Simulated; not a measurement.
# Ir, a composed functional: a self-consistent calculation at fixed positions

Program: an electronic-structure code (development build), plane waves with its own PAW datasets. The cell is a known structure type with other elements put in, then strained and with its atoms displaced. It was generated, and needn't be a real material.

## Input

Lengths are in Å, energies in eV and positions fractional. Keys for the starting density, mixing and convergence are left out.

```yaml
crystal:
  lattice:
    - [-0.011076, 1.924182, 1.959234]
    - [1.96651, -0.01981, 1.967969]
    - [1.95241, 1.918817, -0.005711]
  atoms:
    - { symbol: Ir, position: [0.976942, 0.025722, 0.987681] }
kpoints:
  mp_grid: { grid: [8, 8, 8], shift: [0.5, 0.0, 0.0] }
magnetization:
  spin_polarized: false
scf:
  occupations: { method: fermi_dirac }
  lower_state_search: "off"
hamiltonian:
  pseudopotentials: { kind: paw }
  xc:
    exchange: { pbe: { weight: 1.0, kappa: 0.839, mu: 0.1444 } }
    correlation: pbesol
basis:
  ecutwfc: 420
```

## Result

- Free energy: -11833.3555 eV per cell, -11833.3555 eV per atom (its zero depends on the PAW datasets)
- Energy extrapolated to zero smearing: -11833.3350 eV per cell
- Valence electrons: 17
- k-points at the start of the run: 256
- Spin: not polarised

Electrons near each atom are the smooth valence density's integral over a sphere (radii in Å: Ir 1.40). The spheres may overlap, only waves up to 11 Å⁻¹ are summed, and the values aren't ionic charges.

| Atom | Electrons |
|---|---|
| Ir 1 | 16.05 |

Long-wave Fourier components of the smooth valence density, as its integral over the cell times exp(-iG·r), in electrons:

| h k l | d, Å | Re | Im |
|---|---|---|---|
| 0 1 0 | 2.273 | 6.89 | -1.12 |
| 1 0 0 | 2.259 | 6.84 | 1.00 |
| 0 0 1 | 2.251 | 6.87 | 0.53 |
| 1 1 1 | 2.242 | 6.83 | 0.41 |
| 1 1 0 | 1.966 | 5.49 | -0.09 |
| 0 1 1 | 1.965 | 5.46 | -0.46 |
| 1 0 1 | 1.931 | 5.17 | 1.17 |
| 1 2 1 | 1.391 | 2.27 | -0.23 |
| 1 0 -1 | 1.389 | 2.27 | 0.15 |
| 1 -1 0 | 1.386 | 2.15 | 0.68 |
| 0 1 -1 | 1.383 | 2.17 | -0.53 |
| 2 1 1 | 1.373 | 2.13 | 0.44 |
| 1 1 2 | 1.369 | 2.13 | 0.30 |
| 0 2 1 | 1.189 | 1.14 | -0.29 |

This state isn't known to be the ground state.
